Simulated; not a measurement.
# Ni4Lu2, PBE: a self-consistent calculation at fixed positions

Program: an electronic-structure code (development build), plane waves with its own PAW datasets. The cell is a known structure type with other elements put in, then strained and with its atoms displaced. It was generated, and needn't be a real material.

## Input

Lengths are in Å, energies in eV and positions fractional. Keys for the starting density, mixing and convergence are left out.

```yaml
crystal:
  lattice:
    - [-0.003741, 3.797158, 3.829545]
    - [3.774442, 0.016827, 3.808977]
    - [3.756657, 3.758805, 0.034612]
  atoms:
    - { symbol: Ni, position: [0.649016, 0.635245, 0.623173] }
    - { symbol: Ni, position: [0.141694, 0.620733, 0.646945] }
    - { symbol: Ni, position: [0.617808, 0.63884, 0.150856] }
    - { symbol: Ni, position: [0.629028, 0.098779, 0.62439] }
    - { symbol: Lu, position: [0.03343, 0.990176, 0.001481] }
    - { symbol: Lu, position: [0.280565, 0.236405, 0.228087] }
kpoints:
  mp_grid: { grid: [4, 4, 4], shift: [0.0, 0.0, 0.0] }
magnetization:
  spin_polarized: false
scf:
  occupations: { method: fermi_dirac }
  lower_state_search: "off"
hamiltonian:
  pseudopotentials: { kind: paw }
  xc: pbe
basis:
  ecutwfc: 420
```

## Result

- Free energy: -52825.4828 eV per cell, -8804.2471 eV per atom (its zero depends on the PAW datasets)
- Energy extrapolated to zero smearing: -52825.4048 eV per cell
- Valence electrons: 122
- k-points at the start of the run: 36
- Spin: not polarised

Electrons near each atom are the smooth valence density's integral over a sphere (radii in Å: Ni 1.38, Lu 1.40). The spheres may overlap, only waves up to 11 Å⁻¹ are summed, and the values aren't ionic charges.

| Atom | Electrons |
|---|---|
| Ni 1 | 17.46 |
| Ni 2 | 17.45 |
| Ni 3 | 17.47 |
| Ni 4 | 17.47 |
| Lu 5 | 22.88 |
| Lu 6 | 22.86 |

Long-wave Fourier components of the smooth valence density, as its integral over the cell times exp(-iG·r), in electrons:

| h k l | d, Å | Re | Im |
|---|---|---|---|
| 1 0 0 | 4.388 | -5.76 | -1.95 |
| 1 1 1 | 4.382 | -3.08 | -3.80 |
| 0 1 0 | 4.357 | 3.06 | 6.38 |
| 0 0 1 | 4.329 | 0.56 | 1.38 |
| 1 1 0 | 3.802 | -4.88 | -0.63 |
| 1 0 1 | 3.769 | 2.54 | -3.54 |
| 0 1 1 | 3.767 | -0.81 | -3.82 |
| 2 1 1 | 2.696 | 32.0 | -0.30 |
| 1 2 1 | 2.681 | 32.0 | -6.27 |
| 1 -1 0 | 2.672 | 30.8 | -3.96 |
| 1 0 -1 | 2.671 | 30.8 | -13.9 |
| 0 1 -1 | 2.657 | 31.7 | -1.56 |
| 1 1 2 | 2.657 | 31.4 | 4.49 |
| 2 2 1 | 2.299 | 26.4 | -35.3 |

This state isn't known to be the ground state.
